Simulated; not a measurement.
# Sm2Ni2O2P2, LDA: a self-consistent calculation at fixed positions

Program: an electronic-structure code (development build), plane waves with its own PAW datasets. The cell is a known structure type with other elements put in, then strained and with its atoms displaced. It was generated, and needn't be a real material.

## Input

Lengths are in Å, energies in eV and positions fractional. Keys for the starting density, mixing and convergence are left out.

```yaml
crystal:
  lattice:
    - [3.917482, 0.052464, -0.00063]
    - [0.052464, 3.836632, -0.096512]
    - [-0.001261, -0.193211, 8.048547]
  atoms:
    - { symbol: Sm, position: [0.248046, 0.277536, 0.152376] }
    - { symbol: Sm, position: [0.74525, 0.762153, 0.836738] }
    - { symbol: Ni, position: [0.750701, 0.263499, 0.506699] }
    - { symbol: Ni, position: [0.247269, 0.743644, 0.500099] }
    - { symbol: O, position: [0.739926, 0.258465, 0.000254] }
    - { symbol: O, position: [0.234508, 0.768354, 0.003339] }
    - { symbol: P, position: [0.238549, 0.244055, 0.626906] }
    - { symbol: P, position: [0.764858, 0.717982, 0.381614] }
kpoints:
  mp_grid: { grid: [5, 5, 3], shift: [0.0, 0.5, 0.5] }
magnetization:
  spin_polarized: false
scf:
  occupations: { method: gaussian, width: 0.1409 }
  lower_state_search: "off"
hamiltonian:
  pseudopotentials: { kind: paw }
  xc: lda
basis:
  ecutwfc: 420
```

## Result

- Free energy: -30207.7103 eV per cell, -3775.9638 eV per atom (its zero depends on the PAW datasets)
- Energy extrapolated to zero smearing: -30207.4030 eV per cell
- Valence electrons: 90
- k-points at the start of the run: 38
- Spin: not polarised

Electrons near each atom are the smooth valence density's integral over a sphere (radii in Å: Sm 1.40, Ni 1.38, O 0.95, P 1.39). The spheres may overlap, only waves up to 11 Å⁻¹ are summed, and the values aren't ionic charges.

| Atom | Electrons |
|---|---|
| Sm 1 | 13.80 |
| Sm 2 | 13.73 |
| Ni 3 | 18.40 |
| Ni 4 | 18.39 |
| O 5 | 5.64 |
| O 6 | 5.64 |
| P 7 | 5.07 |
| P 8 | 5.13 |

Long-wave Fourier components of the smooth valence density, as its integral over the cell times exp(-iG·r), in electrons:

| h k l | d, Å | Re | Im |
|---|---|---|---|
| 0 0 1 | 8.041 | -13.3 | 1.31 |
| 0 0 2 | 4.021 | 32.1 | -2.16 |
| 1 0 0 | 3.916 | 0.78 | 0.01 |
| 0 1 0 | 3.832 | -3.06 | 0.10 |
| 0 1 -1 | 3.527 | 14.4 | -3.04 |
| 1 0 1 | 3.522 | -14.6 | -1.03 |
| 1 0 -1 | 3.520 | 13.5 | -0.24 |
| 0 1 1 | 3.395 | -10.4 | 1.69 |
| 0 1 -2 | 2.845 | 17.6 | -2.42 |
| 1 0 2 | 2.806 | -16.3 | -1.18 |
| 1 0 -2 | 2.804 | 17.3 | -0.58 |
| 1 1 0 | 2.777 | 15.9 | 0.85 |
| 0 1 2 | 2.708 | -18.8 | 0.72 |
| 1 -1 0 | 2.703 | -16.0 | -0.25 |

This state isn't known to be the ground state.
